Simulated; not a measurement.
# F6IYRb2, PBE: a self-consistent calculation at fixed positions

Program: an electronic-structure code (development build), plane waves with its own PAW datasets. The cell is a crystal's, with a point defect. It was generated, and needn't be a real material.

## Input

Lengths are in Å, energies in eV and positions fractional. Keys for the starting density, mixing and convergence are left out.

```yaml
crystal:
  lattice:
    - [-0.132573, 4.601227, 4.45]
    - [4.500772, -0.128164, 4.44559]
    - [4.386739, 4.482785, -0.014131]
  atoms:
    - { symbol: F, position: [0.747071, 0.230483, 0.256148] }
    - { symbol: F, position: [0.238932, 0.77786, 0.250868] }
    - { symbol: F, position: [0.274234, 0.739969, 0.74873] }
    - { symbol: F, position: [0.738943, 0.270886, 0.750011] }
    - { symbol: F, position: [0.165516, 0.251504, 0.797437] }
    - { symbol: F, position: [0.713229, 0.724282, 0.310373] }
    - { symbol: I, position: [0.509031, 0.47526, 0.534222] }
    - { symbol: "Y", position: [0.01256, 0.989564, 0.985143] }
    - { symbol: Rb, position: [0.220165, 0.282585, 0.277122] }
    - { symbol: Rb, position: [0.758458, 0.779475, 0.743729] }
kpoints:
  mp_grid: { grid: [4, 4, 4], shift: [0.0, 0.0, 0.0] }
magnetization:
  spin_polarized: false
scf:
  occupations: { method: fermi_dirac }
  lower_state_search: "off"
hamiltonian:
  pseudopotentials: { kind: paw }
  xc: pbe
basis:
  ecutwfc: 420
```

## Result

- Free energy: -22750.5029 eV per cell, -2275.0503 eV per atom (its zero depends on the PAW datasets)
- Energy extrapolated to zero smearing: -22750.3726 eV per cell
- Valence electrons: 88
- k-points at the start of the run: 36
- Spin: not polarised

Electrons near each atom are the smooth valence density's integral over a sphere (radii in Å: F 0.96, I 1.40, Y 1.40, Rb 1.40). The spheres may overlap, only waves up to 11 Å⁻¹ are summed, and the values aren't ionic charges.

| Atom | Electrons |
|---|---|
| F 1 | 6.69 |
| F 2 | 6.68 |
| F 3 | 6.74 |
| F 4 | 6.75 |
| F 5 | 6.79 |
| F 6 | 6.73 |
| I 7 | 15.32 |
| Y 8 | 9.23 |
| Rb 9 | 7.46 |
| Rb 10 | 7.46 |

Long-wave Fourier components of the smooth valence density, as its integral over the cell times exp(-iG·r), in electrons:

| h k l | d, Å | Re | Im |
|---|---|---|---|
| 1 0 0 | 5.317 | -3.62 | 1.00 |
| 0 1 0 | 5.310 | -6.31 | -1.81 |
| 0 0 1 | 5.139 | -7.74 | 3.84 |
| 1 1 1 | 5.117 | -3.66 | 2.18 |
| 1 0 1 | 4.601 | 20.4 | -4.82 |
| 0 1 1 | 4.505 | 20.9 | -2.79 |
| 1 1 0 | 4.455 | 22.4 | -3.51 |
| 1 -1 0 | 3.310 | 13.4 | 1.94 |
| 0 1 -1 | 3.204 | 14.1 | 0.92 |
| 2 1 1 | 3.197 | 15.3 | -8.51 |
| 1 0 -1 | 3.174 | 16.0 | -4.15 |
| 1 2 1 | 3.161 | 13.1 | -8.06 |
| 1 1 2 | 3.135 | 12.1 | -6.00 |
| 1 -1 1 | 2.804 | -6.91 | 3.85 |

This state isn't known to be the ground state.
